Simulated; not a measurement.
# V4Ni8, a composed functional: a self-consistent calculation at fixed positions

Program: an electronic-structure code (development build), plane waves with its own PAW datasets. The cell is a slab in vacuum. It was generated, and needn't be a real material.

## Input

Lengths are in Å, energies in eV and positions fractional. Keys for the starting density, mixing and convergence are left out.

```yaml
crystal:
  lattice:
    - [4.637176, 0.0, 0.0]
    - [-2.403733, 4.057518, 0.0]
    - [0.0, 0.0, 23.06441292]
  atoms:
    - { symbol: V, position: [0.065728, 0.917914, 0.36853312] }
    - { symbol: V, position: [0.416279, 0.583398, 0.53376727] }
    - { symbol: V, position: [0.357517, 0.602384, 0.40908657] }
    - { symbol: V, position: [0.758696, 0.269555, 0.57566002] }
    - { symbol: Ni, position: [0.898052, 0.595558, 0.47149426] }
    - { symbol: Ni, position: [0.221913, 0.264807, 0.63074122] }
    - { symbol: Ni, position: [0.76401, 0.271185, 0.3913012] }
    - { symbol: Ni, position: [0.071586, 0.905876, 0.5504418] }
    - { symbol: Ni, position: [0.915495, 0.100979, 0.47733545] }
    - { symbol: Ni, position: [0.222677, 0.745804, 0.63146688] }
    - { symbol: Ni, position: [0.410315, 0.126278, 0.46692504] }
    - { symbol: Ni, position: [0.769276, 0.781644, 0.62752451] }
kpoints:
  mp_grid: { grid: [5, 5, 1], shift: [0.5, 0.0, 0.0] }
magnetization:
  spin_polarized: false
scf:
  occupations: { method: fermi_dirac }
  lower_state_search: "off"
hamiltonian:
  pseudopotentials: { kind: paw }
  xc: { exchange: { rpbe: 0.74, b88: 0.26 }, correlation: vwn5 }
efield:
  axis: 3
  dipole_correction: true
basis:
  ecutwfc: 420
```

## Result

- Free energy: -58772.1112 eV per cell, -4897.6759 eV per atom (its zero depends on the PAW datasets)
- Energy extrapolated to zero smearing: -58771.7165 eV per cell
- Valence electrons: 196
- k-points at the start of the run: 13
- Spin: not polarised

Electrons near each atom are the smooth valence density's integral over a sphere (radii in Å: V 1.40, Ni 1.38). The spheres may overlap, only waves up to 11 Å⁻¹ are summed, and the values aren't ionic charges.

| Atom | Electrons |
|---|---|
| V 1 | 11.87 |
| V 2 | 12.25 |
| V 3 | 12.08 |
| V 4 | 12.17 |
| Ni 5 | 18.24 |
| Ni 6 | 17.90 |
| Ni 7 | 17.83 |
| Ni 8 | 18.38 |
| Ni 9 | 18.18 |
| Ni 10 | 17.91 |
| Ni 11 | 18.18 |
| Ni 12 | 18.10 |

Long-wave Fourier components of the smooth valence density, as the integral over the cell of the density times exp(-iG·r), in electrons:

| h k l | d, Å | Re | Im |
|---|---|---|---|
| 0 0 1 | 23.064 | -164 | 16.2 |
| 0 0 2 | 11.532 | 86.9 | -19.1 |
| 0 0 3 | 7.688 | -7.08 | 5.34 |
| 0 0 4 | 5.766 | -36.6 | 16.5 |
| 0 0 5 | 4.613 | 32.1 | -32.2 |
| 1 -1 0 | 4.062 | 6.27 | -16.1 |
| 0 1 0 | 4.058 | 13.0 | 2.97 |
| 1 -1 1 | 4.001 | -8.12 | 30.4 |
| 1 -1 -1 | 4.001 | 0.03 | -0.36 |
| 0 1 1 | 3.996 | -26.0 | 0.01 |
| 0 1 -1 | 3.996 | 3.63 | -0.06 |
| 1 0 0 | 3.990 | 29.4 | -4.35 |
| 1 0 1 | 3.931 | -11.1 | 3.47 |
| 1 0 -1 | 3.931 | -37.6 | -1.49 |

This state isn't known to be the ground state. Spin polarisation was switched off, and a magnetic state may lie much lower.
